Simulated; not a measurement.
# Ag2, r2SCAN: a self-consistent calculation at fixed positions

Program: an electronic-structure code (development build), plane waves with its own PAW datasets. The cell is disordered. It was generated, and needn't be a real material.

## Input

Lengths are in Å, energies in eV and positions fractional. Keys for the starting density, mixing and convergence are left out.

```yaml
crystal:
  lattice:
    - [3.443174, 0.267156, -0.04191]
    - [-0.26918, 3.875853, 0.486839]
    - [0.193719, 0.045681, 2.8708]
  atoms:
    - { symbol: Ag, position: [0.693195, 0.953724, 0.485274] }
    - { symbol: Ag, position: [0.123334, 0.41639, 0.879038] }
kpoints:
  mp_grid: { grid: [5, 5, 6], shift: [0.5, 0.5, 0.0] }
magnetization:
  spin_polarized: false
scf:
  occupations: { method: fermi_dirac }
  lower_state_search: "off"
hamiltonian:
  pseudopotentials: { kind: paw }
  xc: r2scan
basis:
  ecutwfc: 500
```

## Result

- Free energy: -15207.5311 eV per cell, -7603.7656 eV per atom (its zero depends on the PAW datasets)
- Energy extrapolated to zero smearing: -15207.5207 eV per cell
- Valence electrons: 38
- k-points at the start of the run: 76
- Spin: not polarised

Electrons near each atom are the smooth valence density's integral over a sphere (radii in Å: Ag 1.40). The spheres may overlap, only waves up to 11 Å⁻¹ are summed, and the values aren't ionic charges.

| Atom | Electrons |
|---|---|
| Ag 1 | 18.06 |
| Ag 2 | 18.06 |

Long-wave Fourier components of the smooth valence density, as its integral over the cell times exp(-iG·r), in electrons:

| h k l | d, Å | Re | Im |
|---|---|---|---|
| 0 1 0 | 3.880 | 1.37 | -3.17 |
| 1 0 0 | 3.448 | 5.07 | 3.30 |
| 0 0 1 | 2.847 | -3.29 | 7.24 |
| 1 -1 0 | 2.579 | -3.72 | 21.9 |
| 1 1 0 | 2.576 | -17.5 | 11.6 |
| 0 1 1 | 2.459 | -12.9 | -14.2 |
| 1 0 1 | 2.258 | 14.0 | -8.92 |
| 0 1 -1 | 2.160 | -18.1 | 0.33 |
| 1 0 -1 | 2.138 | 2.72 | -18.0 |
| 1 1 1 | 2.049 | -1.72 | -10.6 |
| 1 -1 -1 | 1.958 | 3.61 | -0.95 |
| 0 2 0 | 1.940 | 10.7 | 11.4 |
| 1 -1 1 | 1.867 | -5.32 | -3.59 |
| 1 1 -1 | 1.796 | -0.02 | -0.01 |

This state isn't known to be the ground state.
